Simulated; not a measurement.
# Pd3Ca3Bi3, r2SCAN: a self-consistent calculation at fixed positions

Program: an electronic-structure code (development build), plane waves with its own PAW datasets. The cell is a known structure type with other elements put in, then strained and with its atoms displaced. It was generated, and needn't be a real material.

## Input

Lengths are in Å, energies in eV and positions fractional. Keys for the starting density, mixing and convergence are left out.

```yaml
crystal:
  lattice:
    - [7.810393, 0.221181, -0.177934]
    - [-3.713648, 6.639419, 0.185823]
    - [-0.088071, 0.055357, 3.851075]
  atoms:
    - { symbol: Pd, position: [0.301359, 0.639384, 0.034657] }
    - { symbol: Pd, position: [0.678885, 0.331247, 0.970961] }
    - { symbol: Ca, position: [0.594072, 0.993133, 0.470043] }
    - { symbol: Ca, position: [0.374467, 0.42267, 0.54444] }
    - { symbol: Ca, position: [0.035145, 0.647335, 0.493958] }
    - { symbol: Bi, position: [0.253659, 0.983203, 0.031738] }
    - { symbol: Bi, position: [0.727295, 0.747618, 0.011175] }
    - { symbol: Bi, position: [0.965743, 0.2507, 0.039292] }
    - { symbol: Pd, position: [0.032747, 0.047057, 0.488014] }
kpoints:
  mp_grid: { grid: [3, 3, 5], shift: [0.0, 0.0, 0.5] }
magnetization:
  spin_polarized: false
scf:
  occupations: { method: gaussian, width: 0.0195 }
  lower_state_search: "off"
hamiltonian:
  pseudopotentials: { kind: paw }
  xc: r2scan
basis:
  ecutwfc: 500
```

## Result

- Free energy: -63660.6121 eV per cell, -7073.4013 eV per atom (its zero depends on the PAW datasets)
- Energy extrapolated to zero smearing: -63660.6117 eV per cell
- Valence electrons: 129
- k-points at the start of the run: 23
- Spin: not polarised

Electrons near each atom are the smooth valence density's integral over a sphere (radii in Å: Pd 1.40, Ca 1.40, Bi 1.40). The spheres may overlap, only waves up to 11 Å⁻¹ are summed, and the values aren't ionic charges.

| Atom | Electrons |
|---|---|
| Pd 1 | 17.44 |
| Pd 2 | 17.31 |
| Ca 3 | 8.52 |
| Ca 4 | 8.54 |
| Ca 5 | 8.56 |
| Bi 6 | 13.07 |
| Bi 7 | 12.95 |
| Bi 8 | 13.12 |
| Pd 9 | 17.55 |

Long-wave Fourier components of the smooth valence density, as the integral over the cell of the density times exp(-iG·r), in electrons:

| h k l | d, Å | Re | Im |
|---|---|---|---|
| 1 0 0 | 6.923 | 9.54 | -4.69 |
| 0 1 0 | 6.739 | 5.63 | -1.92 |
| 1 -1 0 | 6.585 | 1.36 | 5.50 |
| 1 1 0 | 3.994 | 25.5 | -7.81 |
| 2 -1 0 | 3.897 | 17.2 | 3.96 |
| 0 0 1 | 3.847 | 22.9 | -6.30 |
| 1 -2 0 | 3.799 | 16.9 | -7.75 |
| 2 0 0 | 3.461 | -8.35 | -8.11 |
| 1 -1 -1 | 3.403 | -21.6 | -3.28 |
| 1 0 -1 | 3.400 | -7.91 | 9.75 |
| 0 1 1 | 3.386 | -11.4 | -3.44 |
| 0 2 0 | 3.370 | 0.33 | -7.43 |
| 1 0 1 | 3.326 | -15.4 | 2.65 |
| 0 1 -1 | 3.298 | -18.2 | 5.52 |

This state isn't known to be the ground state.
